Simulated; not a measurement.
# Ge4Cd4Ba2, r2SCAN: a self-consistent calculation at fixed positions

Program: an electronic-structure code (development build), plane waves with its own PAW datasets. The cell is a crystal's, with a point defect. It was generated, and needn't be a real material.

## Input

Lengths are in Å, energies in eV and positions fractional. Keys for the starting density, mixing and convergence are left out.

```yaml
crystal:
  lattice:
    - [-2.468686, 7.110089, 5.930012]
    - [4.769746, -0.019435, -0.044703]
    - [2.429816, 2.330989, -5.898014]
  atoms:
    - { symbol: Ge, position: [0.197177, 0.391712, 0.422131] }
    - { symbol: Cd, position: [0.702605, 0.386835, 0.936395] }
    - { symbol: Ge, position: [0.303467, 0.620254, 0.08038] }
    - { symbol: Ge, position: [0.811886, 0.608291, 0.581535] }
    - { symbol: Ge, position: [0.376537, 0.252154, 0.872431] }
    - { symbol: Cd, position: [0.879134, 0.260854, 0.381427] }
    - { symbol: Cd, position: [0.122255, 0.744393, 0.611676] }
    - { symbol: Cd, position: [0.62063, 0.759811, 0.122418] }
    - { symbol: Ba, position: [0.001248, 0.000291, 0.002427] }
    - { symbol: Ba, position: [0.506263, 0.990693, 0.51258] }
kpoints:
  mp_grid: { grid: [2, 4, 3], shift: [0.5, 0.5, 0.5] }
magnetization:
  spin_polarized: false
scf:
  occupations: { method: fermi_dirac, width: 0.0613 }
  lower_state_search: "off"
hamiltonian:
  pseudopotentials: { kind: paw }
  xc: r2scan
basis:
  ecutwfc: 500
```

## Result

- Free energy: -62216.5981 eV per cell, -6221.6598 eV per atom (its zero depends on the PAW datasets)
- Energy extrapolated to zero smearing: -62216.5745 eV per cell
- Valence electrons: 156
- k-points at the start of the run: 12
- Spin: not polarised

Electrons near each atom are the smooth valence density's integral over a sphere (radii in Å: Ge 1.40, Cd 1.40, Ba 1.40). The spheres may overlap, only waves up to 11 Å⁻¹ are summed, and the values aren't ionic charges.

| Atom | Electrons |
|---|---|
| Ge 1 | 12.86 |
| Cd 2 | 18.83 |
| Ge 3 | 12.79 |
| Ge 4 | 12.88 |
| Ge 5 | 12.68 |
| Cd 6 | 18.74 |
| Cd 7 | 18.70 |
| Cd 8 | 18.74 |
| Ba 9 | 7.35 |
| Ba 10 | 7.37 |

Long-wave Fourier components of the smooth valence density, as its integral over the cell times exp(-iG·r), in electrons:

| h k l | d, Å | Re | Im |
|---|---|---|---|
| 1 0 0 | 8.782 | 3.57 | 9.21 |
| 0 0 1 | 6.014 | 0.23 | -2.41 |
| 1 0 -1 | 5.883 | -44.0 | 6.70 |
| 1 -1 -1 | 4.449 | -25.0 | 0.73 |
| 0 1 0 | 4.391 | -28.3 | 2.42 |
| 2 0 0 | 4.391 | -26.1 | -6.33 |
| 1 0 1 | 4.371 | -28.7 | 9.49 |
| 2 0 -1 | 4.223 | -6.98 | -4.81 |
| 1 -1 0 | 4.188 | -8.95 | 0.00 |
| 0 1 1 | 4.186 | -2.07 | -0.94 |
| 2 -1 -1 | 3.782 | 8.84 | -4.77 |
| 1 1 0 | 3.711 | 5.10 | -5.78 |
| 2 -1 0 | 3.369 | -0.35 | -4.48 |
| 1 1 1 | 3.341 | -0.26 | -3.46 |

This state isn't known to be the ground state.
